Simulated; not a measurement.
# SrYO4, a composed functional: a self-consistent calculation at fixed positions

Program: an electronic-structure code (development build), plane waves with its own PAW datasets. The cell is a known structure type with other elements put in, then strained and with its atoms displaced. It was generated, and needn't be a real material.

## Input

Lengths are in Å, energies in eV and positions fractional. Keys for the starting density, mixing and convergence are left out.

```yaml
crystal:
  lattice:
    - [2.750863, 2.937679, -0.002786]
    - [2.748315, -2.935303, 0.001668]
    - [0.001175, 0.004365, -5.800302]
  atoms:
    - { symbol: Sr, position: [0.018693, 0.010556, 0.035341] }
    - { symbol: "Y", position: [0.470538, 0.482603, 0.49133] }
    - { symbol: O, position: [0.483503, 0.971075, 0.759194] }
    - { symbol: O, position: [0.958772, 0.472438, 0.224574] }
    - { symbol: O, position: [0.511372, 0.026015, 0.288403] }
    - { symbol: O, position: [0.041002, 0.49734, 0.742178] }
kpoints:
  mp_grid: { grid: [3, 3, 2], shift: [0, 0, 0] }
magnetization:
  spin_polarized: false
scf:
  occupations: { method: fermi_dirac }
hamiltonian:
  pseudopotentials: { kind: paw }
  xc: { preset: r2scan0, exx: 0.285 }
basis:
  ecutwfc: 500
```

## Result

The hybrid ran on the mesh above. Its free energy and density were then corrected to a 5×5×3 mesh, by adding the change that an r2SCAN run showed between the two meshes.

- Free energy: -9685.3815 eV per cell, -1614.2302 eV per atom (its zero depends on the PAW datasets)
- Valence electrons: 45
- k-points at the start of the run: 10
- Spin: not polarised

Electrons near each atom are the smooth valence density's integral over a sphere (radii in Å: Sr 1.40, Y 1.40, O 0.95). The spheres may overlap, only waves up to 11 Å⁻¹ are summed, and the values aren't ionic charges.

| Atom | Electrons |
|---|---|
| Sr 1 | 8.22 |
| Y 2 | 8.73 |
| O 3 | 5.43 |
| O 4 | 5.56 |
| O 5 | 5.59 |
| O 6 | 5.46 |

Long-wave Fourier components of the smooth valence density, as its integral over the cell times exp(-iG·r), in electrons:

| h k l | d, Å | Re | Im |
|---|---|---|---|
| 0 0 1 | 5.800 | -1.26 | -2.05 |
| 1 0 0 | 4.016 | -0.85 | -2.14 |
| 0 1 0 | 4.012 | -0.64 | -2.03 |
| 1 0 1 | 3.304 | 15.2 | -0.27 |
| 0 1 -1 | 3.301 | 11.9 | 1.29 |
| 1 0 -1 | 3.300 | 8.99 | 1.49 |
| 0 1 1 | 3.299 | 6.89 | -0.50 |
| 1 -1 0 | 2.937 | -7.71 | 0.87 |
| 0 0 2 | 2.900 | -7.50 | -0.63 |
| 1 1 0 | 2.750 | -7.88 | -0.37 |
| 1 -1 1 | 2.622 | -2.44 | -1.50 |
| 1 -1 -1 | 2.618 | 1.86 | 0.38 |
| 1 1 1 | 2.485 | -0.80 | -3.83 |
| 1 1 -1 | 2.484 | 0.51 | -1.23 |

This state isn't known to be the ground state.
